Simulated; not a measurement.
# CaF6Pd, PBE: a self-consistent calculation at fixed positions

Program: an electronic-structure code (development build), plane waves with its own PAW datasets. The cell is strained, with displaced atoms. It was generated, and needn't be a real material.

## Input

Lengths are in Å, energies in eV and positions fractional. Keys for the starting density, mixing and convergence are left out.

```yaml
crystal:
  lattice:
    - [2.613712, 4.464712, 0.005734]
    - [-2.677593, 4.501594, -0.029106]
    - [-2.623652, 1.500177, 4.976582]
  atoms:
    - { symbol: Ca, position: [0.502986, 0.983412, 0.498075] }
    - { symbol: F, position: [0.259085, 0.852662, 0.77447] }
    - { symbol: F, position: [0.906617, 0.44722, 0.793627] }
    - { symbol: F, position: [0.619875, 0.110315, 0.796384] }
    - { symbol: F, position: [0.767411, 0.1379, 0.206966] }
    - { symbol: F, position: [0.092072, 0.542485, 0.216822] }
    - { symbol: F, position: [0.369212, 0.88841, 0.202431] }
    - { symbol: Pd, position: [0.985717, 0.015738, 0.991951] }
kpoints:
  mp_grid: { grid: [4, 5, 4], shift: [0.5, 0.5, 0.5] }
magnetization:
  spin_polarized: false
scf:
  occupations: { method: fermi_dirac }
  lower_state_search: "off"
hamiltonian:
  pseudopotentials: { kind: paw }
  xc: pbe
basis:
  ecutwfc: 420
```

## Result

- Free energy: -13641.1554 eV per cell, -1705.1444 eV per atom (its zero depends on the PAW datasets)
- Energy extrapolated to zero smearing: -13641.1554 eV per cell
- Valence electrons: 70
- k-points at the start of the run: 40
- Spin: not polarised

Electrons near each atom are the smooth valence density's integral over a sphere (radii in Å: Ca 1.40, F 0.96, Pd 1.40). The spheres may overlap, only waves up to 11 Å⁻¹ are summed, and the values aren't ionic charges.

| Atom | Electrons |
|---|---|
| Ca 1 | 8.60 |
| F 2 | 6.68 |
| F 3 | 6.74 |
| F 4 | 6.69 |
| F 5 | 6.75 |
| F 6 | 6.67 |
| F 7 | 6.69 |
| Pd 8 | 18.13 |

Long-wave Fourier components of the smooth valence density, as its integral over the cell times exp(-iG·r), in electrons:

| h k l | d, Å | Re | Im |
|---|---|---|---|
| 0 0 1 | 4.997 | 16.8 | 0.73 |
| 0 1 1 | 4.367 | 10.2 | -2.06 |
| 1 0 0 | 4.346 | 8.72 | 1.01 |
| 1 1 0 | 4.301 | 7.75 | -1.61 |
| 0 1 0 | 3.936 | 25.2 | -0.68 |
| 1 0 -1 | 3.861 | 22.8 | 2.51 |
| 1 1 1 | 3.839 | 24.3 | 0.81 |
| 1 0 1 | 2.900 | 13.8 | 0.99 |
| 1 1 -1 | 2.883 | 12.1 | -0.10 |
| 0 1 2 | 2.882 | 14.4 | -1.06 |
| 1 -1 -1 | 2.645 | 0.15 | 2.02 |
| 1 2 1 | 2.618 | 0.37 | -0.14 |
| 2 1 0 | 2.587 | 1.72 | 1.41 |
| 0 1 -1 | 2.526 | 4.65 | -2.49 |

This state isn't known to be the ground state.
